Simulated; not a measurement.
# As2O6Ba6B, r2SCAN: a self-consistent calculation at fixed positions

Program: an electronic-structure code (development build), plane waves with its own PAW datasets. The cell is a crystal's, with a point defect. It was generated, and needn't be a real material.

## Input

Lengths are in Å, energies in eV and positions fractional. Keys for the starting density, mixing and convergence are left out.

```yaml
crystal:
  lattice:
    - [5.44616, -0.094652, -0.065352]
    - [-2.805052, 5.111988, 0.198625]
    - [-0.160851, 0.471635, 13.31309]
  atoms:
    - { symbol: As, position: [0.016626, 0.010044, 0.013599] }
    - { symbol: As, position: [0.994822, 0.979178, 0.515817] }
    - { symbol: O, position: [0.50388, 0.019602, 0.259157] }
    - { symbol: O, position: [0.511864, 0.573264, 0.744143] }
    - { symbol: O, position: [0.950155, 0.481398, 0.256866] }
    - { symbol: O, position: [0.489224, 0.982085, 0.757975] }
    - { symbol: O, position: [0.507122, 0.462136, 0.256854] }
    - { symbol: O, position: [0.042499, 0.51161, 0.745745] }
    - { symbol: Ba, position: [0.35982, 0.675795, 0.099518] }
    - { symbol: Ba, position: [0.697027, 0.362267, 0.600603] }
    - { symbol: Ba, position: [0.297706, 0.647928, 0.404124] }
    - { symbol: Ba, position: [0.648387, 0.337503, 0.906291] }
    - { symbol: B, position: [0.305968, 0.682857, 0.743803] }
    - { symbol: Ba, position: [0.984584, 0.008173, 0.251048] }
    - { symbol: Ba, position: [0.986376, 0.991695, 0.747925] }
kpoints:
  mp_grid: { grid: [4, 4, 2], shift: [0.5, 0.5, 0.0] }
magnetization:
  spin_polarized: false
scf:
  occupations: { method: fermi_dirac }
  lower_state_search: "off"
hamiltonian:
  pseudopotentials: { kind: paw }
  xc: r2scan
total_charge: -1
basis:
  ecutwfc: 500
```

## Result

- Free energy: -49088.9447 eV per cell, -3272.5963 eV per atom (its zero depends on the PAW datasets)
- Energy extrapolated to zero smearing: -49088.8623 eV per cell
- Valence electrons: 130
- k-points at the start of the run: 16
- Spin: not polarised

Electrons near each atom are the smooth valence density's integral over a sphere (radii in Å: As 1.40, O 0.95, Ba 1.40, B 1.15). The spheres may overlap, only waves up to 11 Å⁻¹ are summed, and the values aren't ionic charges.

| Atom | Electrons |
|---|---|
| As 1 | 14.11 |
| As 2 | 14.11 |
| O 3 | 5.48 |
| O 4 | 5.77 |
| O 5 | 5.43 |
| O 6 | 5.76 |
| O 7 | 5.43 |
| O 8 | 5.98 |
| Ba 9 | 7.39 |
| Ba 10 | 7.40 |
| Ba 11 | 7.40 |
| Ba 12 | 7.36 |
| B 13 | 4.69 |
| Ba 14 | 7.41 |
| Ba 15 | 7.45 |

Long-wave Fourier components of the smooth valence density, as its integral over the cell times exp(-iG·r), in electrons:

| h k l | d, Å | Re | Im |
|---|---|---|---|
| 0 0 1 | 13.288 | -1.14 | 2.78 |
| 0 0 2 | 6.644 | -14.9 | -4.26 |
| 0 1 0 | 5.054 | 13.7 | 4.15 |
| 1 -1 0 | 4.858 | 13.9 | 0.55 |
| 0 1 1 | 4.833 | 5.19 | -3.32 |
| 1 0 0 | 4.729 | 14.3 | -0.87 |
| 1 -1 -1 | 4.642 | -3.53 | 1.46 |
| 0 1 -1 | 4.621 | -0.69 | -2.11 |
| 1 -1 1 | 4.487 | 6.36 | -0.01 |
| 1 0 1 | 4.472 | -9.52 | -1.54 |
| 1 0 -1 | 4.438 | 3.63 | -1.16 |
| 0 0 3 | 4.429 | 3.62 | -1.14 |
| 0 1 2 | 4.160 | 21.2 | -5.04 |
| 1 -1 -2 | 4.024 | 20.9 | 1.63 |

This state isn't known to be the ground state.
